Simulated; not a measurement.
# La2Ag8, r2SCAN: a self-consistent calculation at fixed positions

Program: an electronic-structure code (development build), plane waves with its own PAW datasets. The cell is a known structure type with other elements put in, at an estimated volume. It was generated, and needn't be a real material.

## Input

Lengths are in Å, energies in eV and positions fractional. Keys for the starting density, mixing and convergence are left out.

```yaml
crystal:
  lattice:
    - [3.38022, 5.497922, 0.0]
    - [3.38022, -5.497922, 0.0]
    - [0.0, 0.0, -6.527982]
  atoms:
    - { symbol: La, position: [0.73467, 0.26533, 0.75] }
    - { symbol: La, position: [0.26533, 0.73467, 0.25] }
    - { symbol: Ag, position: [0.14879, 0.85121, 0.75] }
    - { symbol: Ag, position: [0.85121, 0.14879, 0.25] }
    - { symbol: Ag, position: [0.39093, 0.60907, 0.75] }
    - { symbol: Ag, position: [0.60907, 0.39093, 0.25] }
    - { symbol: Ag, position: [0.2186, 0.2186, 0.0] }
    - { symbol: Ag, position: [0.7814, 0.7814, 0.5] }
    - { symbol: Ag, position: [0.7814, 0.7814, 0.0] }
    - { symbol: Ag, position: [0.2186, 0.2186, 0.5] }
kpoints:
  mp_grid: { grid: [3, 3, 3], shift: [0.0, 0.0, 0.5] }
magnetization:
  spin_polarized: false
scf:
  occupations: { method: gaussian, width: 0.0976 }
  lower_state_search: "off"
hamiltonian:
  pseudopotentials: { kind: paw }
  xc: r2scan
basis:
  ecutwfc: 500
```

## Result

- Free energy: -73362.0491 eV per cell, -7336.2049 eV per atom (its zero depends on the PAW datasets)
- Energy extrapolated to zero smearing: -73362.0444 eV per cell
- Valence electrons: 174
- k-points at the start of the run: 8
- Spin: not polarised

Electrons near each atom are the smooth valence density's integral over a sphere (radii in Å: La 1.40, Ag 1.40). The spheres may overlap, only waves up to 11 Å⁻¹ are summed, and the values aren't ionic charges.

| Atom | Electrons |
|---|---|
| La 1 | 8.00 |
| La 2 | 8.00 |
| Ag 3 | 18.16 |
| Ag 4 | 18.16 |
| Ag 5 | 18.11 |
| Ag 6 | 18.11 |
| Ag 7 | 18.09 |
| Ag 8 | 18.09 |
| Ag 9 | 18.09 |
| Ag 10 | 18.09 |

Long-wave Fourier components of the smooth valence density, as its integral over the cell times exp(-iG·r), in electrons:

| h k l | d, Å | Re | Im |
|---|---|---|---|
| 0 1 0 | 5.759 | 5.58 | 0.00 |
| 1 0 0 | 5.759 | 5.58 | 0.00 |
| 1 -1 0 | 5.498 | 48.5 | 0.00 |
| 0 1 1 | 4.319 | -32.0 | 0.00 |
| 0 1 -1 | 4.319 | 32.0 | 0.00 |
| 1 0 1 | 4.319 | 32.0 | 0.00 |
| 1 0 -1 | 4.319 | -32.0 | 0.00 |
| 1 -1 1 | 4.205 | 1.58 | 0.00 |
| 1 -1 -1 | 4.205 | -1.58 | 0.00 |
| 1 1 0 | 3.380 | 13.6 | 0.00 |
| 0 0 2 | 3.264 | -8.79 | 0.00 |
| 1 -2 0 | 3.222 | 0.26 | 0.00 |
| 2 -1 0 | 3.222 | 0.26 | 0.00 |
| 1 -2 1 | 2.889 | 36.8 | 0.00 |

This state isn't known to be the ground state.
